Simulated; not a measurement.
# AgTaF6, PBE: a self-consistent calculation at fixed positions

Program: an electronic-structure code (development build), plane waves with its own PAW datasets. The cell is a known structure type with other elements put in, at an estimated volume. It was generated, and needn't be a real material.

## Input

Lengths are in Å, energies in eV and positions fractional. Keys for the starting density, mixing and convergence are left out.

```yaml
crystal:
  lattice:
    - [5.551422, 0.0, 0.0]
    - [-2.775711, 4.807676, 0.0]
    - [0.0, -3.205114, 4.948002]
  atoms:
    - { symbol: Ag, position: [0.5, 0.0, 0.5] }
    - { symbol: Ta, position: [0.0, 0.0, 0.0] }
    - { symbol: F, position: [0.3427, 0.4819, 0.2427] }
    - { symbol: F, position: [0.7608, 0.1035, 0.2427] }
    - { symbol: F, position: [0.1392, 0.9, 0.2427] }
    - { symbol: F, position: [0.6573, 0.5181, 0.7573] }
    - { symbol: F, position: [0.2392, 0.8965, 0.7573] }
    - { symbol: F, position: [0.8608, 0.1, 0.7573] }
kpoints:
  mp_grid: { grid: [4, 5, 4], shift: [0.5, 0.0, 0.0] }
magnetization:
  spin_polarized: false
scf:
  occupations: { method: fermi_dirac, width: 0.0375 }
  lower_state_search: "off"
hamiltonian:
  pseudopotentials: { kind: paw }
  xc: pbe
basis:
  ecutwfc: 420
```

## Result

- Free energy: -22376.3740 eV per cell, -2797.0467 eV per atom (its zero depends on the PAW datasets)
- Energy extrapolated to zero smearing: -22376.3740 eV per cell
- Valence electrons: 74
- k-points at the start of the run: 40
- Spin: not polarised

Electrons near each atom are the smooth valence density's integral over a sphere (radii in Å: Ag 1.40, Ta 1.40, F 0.96). The spheres may overlap, only waves up to 11 Å⁻¹ are summed, and the values aren't ionic charges.

| Atom | Electrons |
|---|---|
| Ag 1 | 18.15 |
| Ta 2 | 11.18 |
| F 3 | 6.70 |
| F 4 | 6.70 |
| F 5 | 6.70 |
| F 6 | 6.70 |
| F 7 | 6.70 |
| F 8 | 6.70 |

Long-wave Fourier components of the smooth valence density, as the integral over the cell of the density times exp(-iG·r), in electrons:

| h k l | d, Å | Re | Im |
|---|---|---|---|
| 0 0 1 | 4.948 | -4.97 | 0.00 |
| 0 1 -1 | 4.574 | -4.72 | 0.00 |
| 1 0 0 | 4.574 | -4.72 | 0.00 |
| 1 -1 0 | 4.574 | -4.72 | 0.00 |
| 0 1 0 | 4.035 | 30.6 | 0.00 |
| 1 0 -1 | 4.035 | 30.6 | 0.00 |
| 1 -1 1 | 4.035 | 30.6 | 0.00 |
| 1 0 1 | 2.938 | 12.2 | 0.00 |
| 1 -1 -1 | 2.938 | 12.2 | 0.00 |
| 0 1 -2 | 2.938 | 12.2 | 0.00 |
| 1 1 -1 | 2.776 | 4.18 | 0.00 |
| 1 -2 1 | 2.776 | 4.18 | 0.00 |
| 2 -1 0 | 2.776 | 4.18 | 0.00 |
| 0 1 1 | 2.526 | -6.96 | 0.00 |

This state isn't known to be the ground state.
